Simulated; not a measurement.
# Sr2N4H8, LDA: a self-consistent calculation at fixed positions

Program: an electronic-structure code (development build), plane waves with its own PAW datasets. The cell is a slab in vacuum. It was generated, and needn't be a real material.

## Input

Lengths are in Å, energies in eV and positions fractional. Keys for the starting density, mixing and convergence are left out.

```yaml
crystal:
  lattice:
    - [5.336439, 0.0, 0.0]
    - [-2.519128, -6.05325, 0.0]
    - [0.0, 0.0, 21.47979124]
  atoms:
    - { symbol: Sr, position: [0.075415, 0.153298, 0.47212384] }
    - { symbol: Sr, position: [0.377252, 0.754989, 0.52616079] }
    - { symbol: "N", position: [0.88682, 0.768375, 0.52106058] }
    - { symbol: "N", position: [0.179667, 0.359663, 0.57552293] }
    - { symbol: "N", position: [0.569643, 0.126833, 0.47560701] }
    - { symbol: "N", position: [0.258338, 0.5284, 0.41694245] }
    - { symbol: H, position: [0.459331, 0.614317, 0.40454226] }
    - { symbol: H, position: [0.585126, 0.169215, 0.4208379] }
    - { symbol: H, position: [0.16175, 0.637329, 0.40697406] }
    - { symbol: H, position: [0.62391, 0.274101, 0.5011179] }
    - { symbol: H, position: [0.988375, 0.283694, 0.59545774] }
    - { symbol: H, position: [0.797507, 0.59205, 0.49771536] }
    - { symbol: H, position: [0.302765, 0.256408, 0.59005929] }
    - { symbol: H, position: [0.868794, 0.714495, 0.57518864] }
kpoints:
  mp_grid: { grid: [4, 3, 1], shift: [0.5, 0.5, 0.0] }
magnetization:
  spin_polarized: false
scf:
  occupations: { method: fermi_dirac }
hamiltonian:
  pseudopotentials: { kind: paw }
  xc: lda
basis:
  ecutwfc: 420
efield:
  axis: 3
  dipole_correction: true
```

## Result

- Free energy: -8514.4708 eV per cell, -608.1765 eV per atom (its zero depends on the PAW datasets)
- Energy extrapolated to zero smearing: -8514.4708 eV per cell
- Valence electrons: 48
- k-points at the start of the run: 6
- Spin: not polarised

Electrons near each atom are the smooth valence density's integral over a sphere (radii in Å: Sr 1.40, N 1.02, H 0.66). The spheres may overlap, only waves up to 11 Å⁻¹ are summed, and the values aren't ionic charges.

| Atom | Electrons |
|---|---|
| Sr 1 | 8.11 |
| Sr 2 | 8.09 |
| N 3 | 4.91 |
| N 4 | 5.05 |
| N 5 | 5.04 |
| N 6 | 5.14 |
| H 7 | 0.92 |
| H 8 | 0.68 |
| H 9 | 0.90 |
| H 10 | 0.90 |
| H 11 | 0.91 |
| H 12 | 0.72 |
| H 13 | 0.75 |
| H 14 | 0.69 |

Long-wave Fourier components of the smooth valence density, as its integral over the cell times exp(-iG·r), in electrons:

| h k l | d, Å | Re | Im |
|---|---|---|---|
| 0 0 1 | 21.480 | -44.9 | -0.48 |
| 0 0 2 | 10.740 | 36.6 | 0.71 |
| 0 0 3 | 7.160 | -25.5 | -0.59 |
| 0 1 0 | 6.053 | -1.39 | -0.94 |
| 0 1 1 | 5.826 | -0.29 | 0.63 |
| 0 1 -1 | 5.826 | 0.82 | 0.48 |
| 0 0 4 | 5.370 | 14.7 | 0.18 |
| 0 1 2 | 5.273 | 4.39 | 0.69 |
| 0 1 -2 | 5.273 | 0.91 | 0.22 |
| 1 0 0 | 4.927 | 2.07 | -11.6 |
| 1 -1 0 | 4.838 | 1.41 | 11.4 |
| 1 0 1 | 4.802 | -2.26 | 11.4 |
| 1 0 -1 | 4.802 | -1.39 | 8.90 |
| 1 -1 1 | 4.720 | -0.69 | -8.60 |

This state isn't known to be the ground state.
